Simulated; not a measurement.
# RuLa2In8, a composed functional: a self-consistent calculation at fixed positions

Program: an electronic-structure code (development build), plane waves with its own PAW datasets. The cell is a known structure type with other elements put in, at an estimated volume. It was generated, and needn't be a real material.

## Input

Lengths are in Å, energies in eV and positions fractional. Keys for the starting density, mixing and convergence are left out.

```yaml
crystal:
  lattice:
    - [4.673646, 0.0, 0.0]
    - [0.0, 4.673646, 0.0]
    - [0.0, 0.0, 12.280011]
  atoms:
    - { symbol: Ru, position: [0.0, 0.0, 0.0] }
    - { symbol: La, position: [0.0, 0.0, 0.30627] }
    - { symbol: La, position: [0.0, 0.0, 0.69373] }
    - { symbol: In, position: [0.5, 0.0, 0.5] }
    - { symbol: In, position: [0.0, 0.5, 0.5] }
    - { symbol: In, position: [0.5, 0.0, 0.11788] }
    - { symbol: In, position: [0.0, 0.5, 0.11788] }
    - { symbol: In, position: [0.5, 0.0, 0.88212] }
    - { symbol: In, position: [0.0, 0.5, 0.88212] }
    - { symbol: In, position: [0.5, 0.5, 0.30368] }
    - { symbol: In, position: [0.5, 0.5, 0.69632] }
kpoints:
  mp_grid: { grid: [4, 4, 2], shift: [0.5, 0.5, 0.0] }
magnetization:
  spin_polarized: false
scf:
  occupations: { method: methfessel_paxton, width: 0.1144 }
  lower_state_search: "off"
hamiltonian:
  pseudopotentials: { kind: paw }
  xc: { exchange: r2scan, correlation: pbesol }
basis:
  ecutwfc: 500
```

## Result

- Free energy: -63419.3099 eV per cell, -5765.3918 eV per atom (its zero depends on the PAW datasets)
- Energy extrapolated to zero smearing: -63419.3086 eV per cell
- Valence electrons: 142
- k-points at the start of the run: 6
- Spin: not polarised

Electrons near each atom are the smooth valence density's integral over a sphere (radii in Å: Ru 1.40, La 1.40, In 1.40). The spheres may overlap, only waves up to 11 Å⁻¹ are summed, and the values aren't ionic charges.

| Atom | Electrons |
|---|---|
| Ru 1 | 15.24 |
| La 2 | 8.30 |
| La 3 | 8.30 |
| In 4 | 11.45 |
| In 5 | 11.45 |
| In 6 | 11.54 |
| In 7 | 11.54 |
| In 8 | 11.54 |
| In 9 | 11.54 |
| In 10 | 11.48 |
| In 11 | 11.48 |

Long-wave Fourier components of the smooth valence density, as its integral over the cell times exp(-iG·r), in electrons:

| h k l | d, Å | Re | Im |
|---|---|---|---|
| 0 0 1 | 12.280 | 12.0 | 0.00 |
| 0 0 2 | 6.140 | 10.3 | 0.00 |
| 0 1 0 | 4.674 | 6.72 | 0.00 |
| 1 0 0 | 4.674 | 6.72 | 0.00 |
| 0 1 1 | 4.368 | 14.6 | 0.00 |
| 0 1 -1 | 4.368 | 14.6 | 0.00 |
| 1 0 1 | 4.368 | 14.6 | 0.00 |
| 1 0 -1 | 4.368 | 14.6 | 0.00 |
| 0 0 3 | 4.093 | -2.87 | 0.00 |
| 0 1 2 | 3.719 | 17.2 | 0.00 |
| 0 1 -2 | 3.719 | 17.2 | 0.00 |
| 1 0 2 | 3.719 | 17.2 | 0.00 |
| 1 0 -2 | 3.719 | 17.2 | 0.00 |
| 1 1 0 | 3.305 | -13.1 | 0.00 |

This state isn't known to be the ground state.
